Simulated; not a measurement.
# CeZn2, a composed functional: a self-consistent calculation at fixed positions

Program: an electronic-structure code (development build), plane waves with its own PAW datasets. The cell is a known structure type with other elements put in, then strained and with its atoms displaced. It was generated, and needn't be a real material.

## Input

Lengths are in Å, energies in eV and positions fractional. Keys for the starting density, mixing and convergence are left out.

```yaml
crystal:
  lattice:
    - [4.554664, -0.016353, 0.024595]
    - [-2.291494, 3.793144, 0.019213]
    - [0.017618, 0.026063, 3.181397]
  atoms:
    - { symbol: Ce, position: [0.962896, 0.954616, 0.958723] }
    - { symbol: Zn, position: [0.357159, 0.647336, 0.573102] }
    - { symbol: Zn, position: [0.683376, 0.29958, 0.473225] }
kpoints:
  mp_grid: { grid: [3, 3, 3], shift: [0, 0, 0] }
magnetization:
  spin_polarized: false
scf:
  occupations: { method: fermi_dirac }
hamiltonian:
  pseudopotentials: { kind: paw }
  xc:
    exchange: pbe
    correlation: pbe
    exx: { coeff: 0.351, omega: 0.241 }
basis:
  ecutwfc: 420
```

## Result

The hybrid ran on the mesh above. Its free energy and density were then corrected to a 5×5×6 mesh, by adding the change that a PBE run showed between the two meshes.

- Free energy: -13217.8871 eV per cell, -4405.9624 eV per atom (its zero depends on the PAW datasets)
- Valence electrons: 36
- k-points at the start of the run: 14
- Spin: not polarised

Electrons near each atom are the smooth valence density's integral over a sphere (radii in Å: Ce 1.40, Zn 1.40). The spheres may overlap, only waves up to 11 Å⁻¹ are summed, and the values aren't ionic charges.

| Atom | Electrons |
|---|---|
| Ce 1 | 9.40 |
| Zn 2 | 11.57 |
| Zn 3 | 11.53 |

Long-wave Fourier components of the smooth valence density, as the integral over the cell of the density times exp(-iG·r), in electrons:

| h k l | d, Å | Re | Im |
|---|---|---|---|
| 1 -1 0 | 3.915 | -3.08 | 2.61 |
| 1 0 0 | 3.890 | -3.63 | 2.83 |
| 0 1 0 | 3.784 | -2.65 | 0.33 |
| 0 0 1 | 3.181 | -11.7 | 3.71 |
| 1 0 1 | 2.484 | 13.5 | -1.80 |
| 1 -1 1 | 2.470 | 5.86 | -0.92 |
| 1 -1 -1 | 2.468 | 13.9 | -2.57 |
| 0 1 1 | 2.455 | 4.80 | 1.47 |
| 1 0 -1 | 2.441 | 6.14 | -0.07 |
| 0 1 -1 | 2.415 | 12.6 | 3.28 |
| 2 -1 0 | 2.277 | 15.1 | -5.36 |
| 1 -2 0 | 2.214 | 14.3 | -6.80 |
| 1 1 0 | 2.200 | 15.4 | 1.56 |
| 2 -2 0 | 1.958 | -3.52 | 3.05 |

This state isn't known to be the ground state. Spin polarisation was switched off, and a magnetic state may lie much lower.
